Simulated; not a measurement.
# Ba2Ti2O6, r2SCAN +U: a self-consistent calculation at fixed positions

Program: an electronic-structure code (development build), plane waves with its own PAW datasets. The cell matches entry 1559964 of the Crystallography Open Database, at 1.008 times its volume per atom.

## Input

Lengths are in Å, energies in eV and positions fractional. Keys for the starting density, mixing and convergence are left out.

```yaml
crystal:
  lattice:
    - [4.00171561, 0.0, 0.0]
    - [0.0, 8.00343121, 0.0]
    - [0.0, 0.0, 4.03435725]
  atoms:
    - { symbol: Ba, position: [0.0, 0.0, 0.0] }
    - { symbol: Ba, position: [0.0, 0.5, 0.0] }
    - { symbol: Ti, position: [0.5, 0.25, 0.522] }
    - { symbol: Ti, position: [0.5, 0.75, 0.522] }
    - { symbol: O, position: [0.5, 0.25, 0.979] }
    - { symbol: O, position: [0.5, 0.75, 0.979] }
    - { symbol: O, position: [0.5, 0.0, 0.488] }
    - { symbol: O, position: [0.5, 0.5, 0.488] }
    - { symbol: O, position: [0.0, 0.25, 0.488] }
    - { symbol: O, position: [0.0, 0.75, 0.488] }
kpoints:
  mp_grid: { grid: [5, 3, 5], shift: [0.5, 0.5, 0.5] }
magnetization:
  spin_polarized: false
scf:
  occupations: { method: fermi_dirac }
hamiltonian:
  pseudopotentials: { kind: paw }
  xc: r2scan
  hubbard:
    projectors: all-electron-ortho-atomic
    sites: [{ species: Ti, l: d, u_eff: 3.89 }]
basis:
  ecutwfc: 500
```

## Result

- Free energy: -20361.0218 eV per cell, -2036.1022 eV per atom (its zero depends on the PAW datasets)
- Energy extrapolated to zero smearing: -20361.0218 eV per cell
- Valence electrons: 80
- k-points at the start of the run: 18
- Spin: not polarised

Electrons near each atom are the smooth valence density's integral over a sphere (radii in Å: Ba 1.40, Ti 1.40, O 0.95). The spheres may overlap, only waves up to 11 Å⁻¹ are summed, and the values aren't ionic charges.

| Atom | Electrons |
|---|---|
| Ba 1 | 7.44 |
| Ba 2 | 7.44 |
| Ti 3 | 11.64 |
| Ti 4 | 11.64 |
| O 5 | 5.77 |
| O 6 | 5.77 |
| O 7 | 5.76 |
| O 8 | 5.76 |
| O 9 | 5.76 |
| O 10 | 5.76 |

Eigenvalues of the Hubbard occupation matrices (for one spin):

- Ti 3 3d: 0.16 0.17 0.17 0.28 0.29
- Ti 4 3d: 0.16 0.17 0.17 0.28 0.29

Long-wave Fourier components of the smooth valence density, as its integral over the cell times exp(-iG·r), in electrons:

| h k l | d, Å | Re | Im |
|---|---|---|---|
| 0 0 1 | 4.034 | -16.9 | 2.21 |
| 1 0 0 | 4.002 | -16.9 | 0.00 |
| 0 2 0 | 4.002 | -16.9 | 0.00 |
| 1 0 1 | 2.841 | 10.8 | -3.09 |
| 1 0 -1 | 2.841 | 10.8 | 3.09 |
| 0 2 1 | 2.841 | 10.8 | -3.09 |
| 0 2 -1 | 2.841 | 10.8 | 3.09 |
| 1 2 0 | 2.830 | 10.8 | 0.00 |
| 1 -2 0 | 2.830 | 10.8 | 0.00 |
| 1 2 1 | 2.317 | 14.4 | 3.68 |
| 1 2 -1 | 2.317 | 14.4 | -3.68 |
| 1 -2 1 | 2.317 | 14.4 | 3.68 |
| 1 -2 -1 | 2.317 | 14.4 | -3.68 |
| 0 0 2 | 2.017 | 29.4 | 0.94 |

This state isn't known to be the ground state.
